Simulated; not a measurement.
# S8Ba4Cd3Ag, r2SCAN: a self-consistent calculation at fixed positions

Program: an electronic-structure code (development build), plane waves with its own PAW datasets. The cell is a crystal's, with a point defect. It was generated, and needn't be a real material.

## Input

Lengths are in Å, energies in eV and positions fractional. Keys for the starting density, mixing and convergence are left out.

```yaml
crystal:
  lattice:
    - [7.35831, -0.068763, -0.074113]
    - [-0.03937, 4.134582, 0.043807]
    - [-0.141736, 0.146329, 13.505903]
  atoms:
    - { symbol: S, position: [0.396504, 0.243984, 0.260934] }
    - { symbol: S, position: [0.080216, 0.73479, 0.755817] }
    - { symbol: S, position: [0.896023, 0.260962, 0.245483] }
    - { symbol: S, position: [0.597037, 0.740973, 0.741695] }
    - { symbol: Ba, position: [0.133719, 0.729233, 0.363932] }
    - { symbol: Ba, position: [0.365442, 0.252714, 0.858899] }
    - { symbol: Ba, position: [0.631373, 0.77787, 0.144675] }
    - { symbol: Ba, position: [0.869348, 0.249472, 0.645528] }
    - { symbol: S, position: [0.242369, 0.729207, 0.017227] }
    - { symbol: S, position: [0.259583, 0.251825, 0.523948] }
    - { symbol: S, position: [0.730707, 0.741498, 0.463055] }
    - { symbol: S, position: [0.764759, 0.255452, 0.971498] }
    - { symbol: Cd, position: [0.143856, 0.222456, 0.109061] }
    - { symbol: Ag, position: [0.380585, 0.747964, 0.608429] }
    - { symbol: Cd, position: [0.63521, 0.254118, 0.398955] }
    - { symbol: Cd, position: [0.874219, 0.713844, 0.8916] }
kpoints:
  mp_grid: { grid: [3, 4, 2], shift: [0.0, 0.0, 0.0] }
magnetization:
  spin_polarized: false
scf:
  occupations: { method: fermi_dirac }
  lower_state_search: "off"
hamiltonian:
  pseudopotentials: { kind: paw }
  xc: r2scan
total_charge: 2
basis:
  ecutwfc: 500
```

## Result

- Free energy: -63550.6279 eV per cell, -3971.9142 eV per atom (its zero depends on the PAW datasets)
- Energy extrapolated to zero smearing: -63550.4318 eV per cell
- Valence electrons: 165
- k-points at the start of the run: 14
- Spin: not polarised

Electrons near each atom are the smooth valence density's integral over a sphere (radii in Å: S 1.32, Ba 1.40, Cd 1.40, Ag 1.40). The spheres may overlap, only waves up to 11 Å⁻¹ are summed, and the values aren't ionic charges.

| Atom | Electrons |
|---|---|
| S 1 | 5.29 |
| S 2 | 5.33 |
| S 3 | 5.26 |
| S 4 | 5.28 |
| Ba 5 | 7.34 |
| Ba 6 | 7.33 |
| Ba 7 | 7.32 |
| Ba 8 | 7.34 |
| S 9 | 5.30 |
| S 10 | 5.22 |
| S 11 | 5.39 |
| S 12 | 5.33 |
| Cd 13 | 18.63 |
| Ag 14 | 17.96 |
| Cd 15 | 18.83 |
| Cd 16 | 18.80 |

Long-wave Fourier components of the smooth valence density, as its integral over the cell times exp(-iG·r), in electrons:

| h k l | d, Å | Re | Im |
|---|---|---|---|
| 0 0 1 | 13.502 | -0.26 | 0.20 |
| 1 0 0 | 7.356 | -0.47 | 0.72 |
| 0 0 2 | 6.751 | 8.59 | 2.42 |
| 1 0 -1 | 6.515 | 28.9 | -3.59 |
| 1 0 1 | 6.405 | 26.0 | -1.60 |
| 1 0 -2 | 5.025 | 32.7 | -2.48 |
| 1 0 2 | 4.924 | -35.5 | 1.91 |
| 0 0 3 | 4.500 | -1.50 | -2.15 |
| 0 1 0 | 4.133 | -2.95 | -1.13 |
| 0 1 1 | 3.976 | -34.4 | -3.68 |
| 0 1 -1 | 3.929 | 34.9 | 5.18 |
| 1 0 -3 | 3.874 | -6.40 | -0.63 |
| 1 0 3 | 3.805 | -6.11 | 0.90 |
| 2 0 0 | 3.678 | -15.3 | 0.12 |

This state isn't known to be the ground state.
